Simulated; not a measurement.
# COH4, LDA: a self-consistent calculation at fixed positions

Program: an electronic-structure code (development build), plane waves with its own PAW datasets. The system is an isolated atom, molecule or cluster in a periodic box.

## Input

Lengths are in Å, energies in eV and positions fractional. Keys for the starting density, mixing and convergence are left out.

```yaml
crystal:
  lattice:
    - [9.894456, 0.0, 0.0]
    - [0.0, 9.741462, 0.0]
    - [0.0, 0.0, 10.226553]
  atoms:
    - { symbol: C, position: [0.51217616, 0.519526546, 0.488388704] }
    - { symbol: O, position: [0.598634772, 0.407668828, 0.525662084] }
    - { symbol: H, position: [0.536102589, 0.592331172, 0.541247269] }
    - { symbol: H, position: [0.401365228, 0.486495964, 0.48207664] }
    - { symbol: H, position: [0.547519275, 0.544500948, 0.38833127] }
    - { symbol: H, position: [0.581908056, 0.41070973, 0.61166873] }
kpoints:
  mp_grid: { grid: [1, 1, 1], shift: [0.0, 0.0, 0.0] }
magnetization:
  spin_polarized: false
scf:
  occupations: { method: fermi_dirac }
  lower_state_search: "off"
hamiltonian:
  pseudopotentials: { kind: paw }
  xc: lda
basis:
  ecutwfc: 420
```

## Result

- Free energy: -859.0195 eV per cell, -143.1699 eV per atom (its zero depends on the PAW datasets)
- Energy extrapolated to zero smearing: -859.0195 eV per cell
- Valence electrons: 14
- k-points at the start of the run: 1
- Spin: not polarised

Electrons near each atom are the smooth valence density's integral over a sphere (radii in Å: C 1.06, O 0.95, H 0.66). The spheres may overlap, only waves up to 11 Å⁻¹ are summed, and the values aren't ionic charges.

| Atom | Electrons |
|---|---|
| C 1 | 4.85 |
| O 2 | 6.00 |
| H 3 | 1.12 |
| H 4 | 0.80 |
| H 5 | 0.85 |
| H 6 | 1.27 |

Long-wave Fourier components of the smooth valence density, as its integral over the cell times exp(-iG·r), in electrons:

| h k l | d, Å | Re | Im |
|---|---|---|---|
| 0 0 1 | 10.227 | -13.0 | 0.70 |
| 1 0 0 | 9.895 | -11.9 | 4.17 |
| 0 1 0 | 9.742 | -12.1 | -2.64 |
| 1 0 1 | 7.111 | 10.4 | -4.34 |
| 1 0 -1 | 7.111 | 11.8 | -3.39 |
| 0 1 1 | 7.053 | 12.0 | 2.06 |
| 0 1 -1 | 7.053 | 10.4 | 2.96 |
| 1 1 0 | 6.942 | 12.2 | -1.45 |
| 1 -1 0 | 6.942 | 8.47 | -5.24 |
| 1 1 1 | 5.744 | -11.4 | 1.99 |
| 1 1 -1 | 5.744 | -11.2 | 0.57 |
| 1 -1 1 | 5.744 | -6.60 | 4.76 |
| 1 -1 -1 | 5.744 | -9.03 | 5.05 |
| 0 0 2 | 5.113 | 10.5 | -1.35 |

This state isn't known to be the ground state.
